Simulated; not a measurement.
# O8B4Cl2Cr2, PBE: a self-consistent calculation at fixed positions

Program: an electronic-structure code (development build), plane waves with its own PAW datasets. The cell is a known structure type with other elements put in, at an estimated volume. It was generated, and needn't be a real material.

## Input

Lengths are in Å, energies in eV and positions fractional. Keys for the starting density, mixing and convergence are left out.

```yaml
crystal:
  lattice:
    - [3.956468, 0.0, 0.0]
    - [1.900323, 5.886685, 0.0]
    - [0.101789, 1.075249, 7.577488]
  atoms:
    - { symbol: O, position: [0.5232, 0.6249, 0.1813] }
    - { symbol: O, position: [0.4768, 0.3751, 0.8187] }
    - { symbol: B, position: [0.4369, 0.4376, 0.1923] }
    - { symbol: B, position: [0.5631, 0.5624, 0.8077] }
    - { symbol: O, position: [0.6348, 0.2359, 0.2072] }
    - { symbol: O, position: [0.3652, 0.7641, 0.7928] }
    - { symbol: B, position: [0.8375, 0.6491, 0.1466] }
    - { symbol: B, position: [0.1625, 0.3509, 0.8534] }
    - { symbol: O, position: [0.1009, 0.464, 0.1761] }
    - { symbol: O, position: [0.8991, 0.536, 0.8239] }
    - { symbol: O, position: [0.8383, 0.8465, 0.081] }
    - { symbol: O, position: [0.1617, 0.1535, 0.919] }
    - { symbol: Cl, position: [0.853, 0.79676, 0.45737] }
    - { symbol: Cl, position: [0.147, 0.20324, 0.54263] }
    - { symbol: Cr, position: [0.21524, 0.03111, 0.22261] }
    - { symbol: Cr, position: [0.78476, 0.96889, 0.77739] }
kpoints:
  mp_grid: { grid: [5, 3, 3], shift: [0.0, 0.5, 0.0] }
magnetization:
  spin_polarized: false
scf:
  occupations: { method: fermi_dirac, width: 0.0167 }
  lower_state_search: "off"
hamiltonian:
  pseudopotentials: { kind: paw }
  xc: pbe
basis:
  ecutwfc: 420
```

## Result

- Free energy: -14076.7067 eV per cell, -879.7942 eV per atom (its zero depends on the PAW datasets)
- Energy extrapolated to zero smearing: -14076.6931 eV per cell
- Valence electrons: 102
- k-points at the start of the run: 23
- Spin: not polarised

Electrons near each atom are the smooth valence density's integral over a sphere (radii in Å: O 0.95, B 1.15, Cl 1.28, Cr 1.40). The spheres may overlap, only waves up to 11 Å⁻¹ are summed, and the values aren't ionic charges.

| Atom | Electrons |
|---|---|
| O 1 | 6.19 |
| O 2 | 6.19 |
| B 3 | 6.75 |
| B 4 | 6.75 |
| O 5 | 5.92 |
| O 6 | 5.92 |
| B 7 | 6.64 |
| B 8 | 6.64 |
| O 9 | 6.24 |
| O 10 | 6.24 |
| O 11 | 5.90 |
| O 12 | 5.90 |
| Cl 13 | 6.13 |
| Cl 14 | 6.13 |
| Cr 15 | 12.54 |
| Cr 16 | 12.54 |

Long-wave Fourier components of the smooth valence density, as its integral over the cell times exp(-iG·r), in electrons:

| h k l | d, Å | Re | Im |
|---|---|---|---|
| 0 0 1 | 7.577 | 20.2 | 0.00 |
| 0 1 0 | 5.828 | 9.01 | 0.00 |
| 0 1 1 | 4.970 | -6.08 | 0.00 |
| 0 1 -1 | 4.335 | -1.80 | 0.00 |
| 0 0 2 | 3.789 | -30.9 | 0.00 |
| 1 0 0 | 3.763 | 5.48 | 0.00 |
| 1 1 0 | 3.729 | -5.97 | 0.00 |
| 1 1 1 | 3.427 | -7.98 | 0.00 |
| 1 0 -1 | 3.413 | 7.38 | 0.00 |
| 0 1 2 | 3.402 | -0.03 | 0.00 |
| 1 0 1 | 3.330 | -10.9 | 0.00 |
| 1 1 -1 | 3.269 | 8.93 | 0.00 |
| 0 1 -2 | 2.990 | -3.25 | 0.00 |
| 0 2 0 | 2.914 | 8.19 | 0.00 |

This state isn't known to be the ground state.
